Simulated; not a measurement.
# MnNbF6, r2SCAN: a self-consistent calculation at fixed positions

Program: an electronic-structure code (development build), plane waves with its own PAW datasets. The cell matches entry 1507759 of the Crystallography Open Database, at 1.001 times its volume per atom.

## Input

Lengths are in Å, energies in eV and positions fractional. Keys for the starting density, mixing and convergence are left out.

```yaml
crystal:
  lattice:
    - [2.6930237, 1.55482236, 4.80060354]
    - [-2.6930237, 1.55482236, 4.80060354]
    - [0.0, -3.10963471, 4.80060354]
  atoms:
    - { symbol: Mn, position: [0.5, 0.5, 0.5] }
    - { symbol: Nb, position: [0.0, 0.0, 0.0] }
    - { symbol: F, position: [0.3427, 0.1392, 0.7608] }
    - { symbol: F, position: [0.7608, 0.3427, 0.1392] }
    - { symbol: F, position: [0.1392, 0.7608, 0.3427] }
    - { symbol: F, position: [0.6573, 0.8608, 0.2392] }
    - { symbol: F, position: [0.2392, 0.6573, 0.8608] }
    - { symbol: F, position: [0.8608, 0.2392, 0.6573] }
kpoints:
  mp_grid: { grid: [4, 4, 4], shift: [0.5, 0.5, 0.5] }
magnetization:
  spin_polarized: true
scf:
  occupations: { method: cold, width: 0.0117 }
hamiltonian:
  pseudopotentials: { kind: paw }
  xc: r2scan
basis:
  ecutwfc: 500
```

## Result

- Free energy: -13333.7045 eV per cell, -1666.7131 eV per atom (its zero depends on the PAW datasets)
- Energy extrapolated to zero smearing: -13333.7045 eV per cell
- Valence electrons: 70
- k-points at the start of the run: 32 (the crystal's symmetry wasn't imposed)
- Spin: collinear
- Total spin moment of the cell: about 4.0 μB

Electrons near each atom are the smooth valence density's integral over a sphere (radii in Å: Mn 1.40, Nb 1.40, F 0.96). The spheres may overlap, only waves up to 11 Å⁻¹ are summed, and the values aren't ionic charges. The spin moments are the program's own, from other spheres that don't overlap.

| Atom | Electrons | Spin moment, μB |
|---|---|---|
| Mn 1 | 14.05 | 4.24 |
| Nb 2 | 11.83 | -0.46 |
| F 3 | 6.78 | 0.02 |
| F 4 | 6.78 | 0.00 |
| F 5 | 6.78 | 0.02 |
| F 6 | 6.78 | 0.02 |
| F 7 | 6.78 | 0.00 |
| F 8 | 6.78 | 0.02 |

Long-wave Fourier components of the smooth valence density, as the integral over the cell of the density times exp(-iG·r), in electrons:

| h k l | d, Å | Re | Im |
|---|---|---|---|
| 1 1 1 | 4.801 | -1.28 | 0.00 |
| 0 0 1 | 4.438 | -1.17 | 0.00 |
| 0 1 0 | 4.438 | -1.19 | 0.00 |
| 1 0 0 | 4.438 | -1.13 | 0.00 |
| 1 1 0 | 3.915 | 27.3 | 0.00 |
| 0 1 1 | 3.915 | 27.3 | 0.00 |
| 1 0 1 | 3.915 | 27.4 | 0.00 |
| 1 2 1 | 2.850 | 9.84 | 0.00 |
| 2 1 1 | 2.850 | 10.1 | 0.00 |
| 1 1 2 | 2.850 | 9.88 | 0.00 |
| 0 1 -1 | 2.693 | 2.03 | 0.00 |
| 1 0 -1 | 2.693 | 2.09 | 0.00 |
| 1 -1 0 | 2.693 | 2.10 | 0.00 |
| 2 2 1 | 2.451 | -4.81 | 0.00 |

This state isn't known to be the ground state.
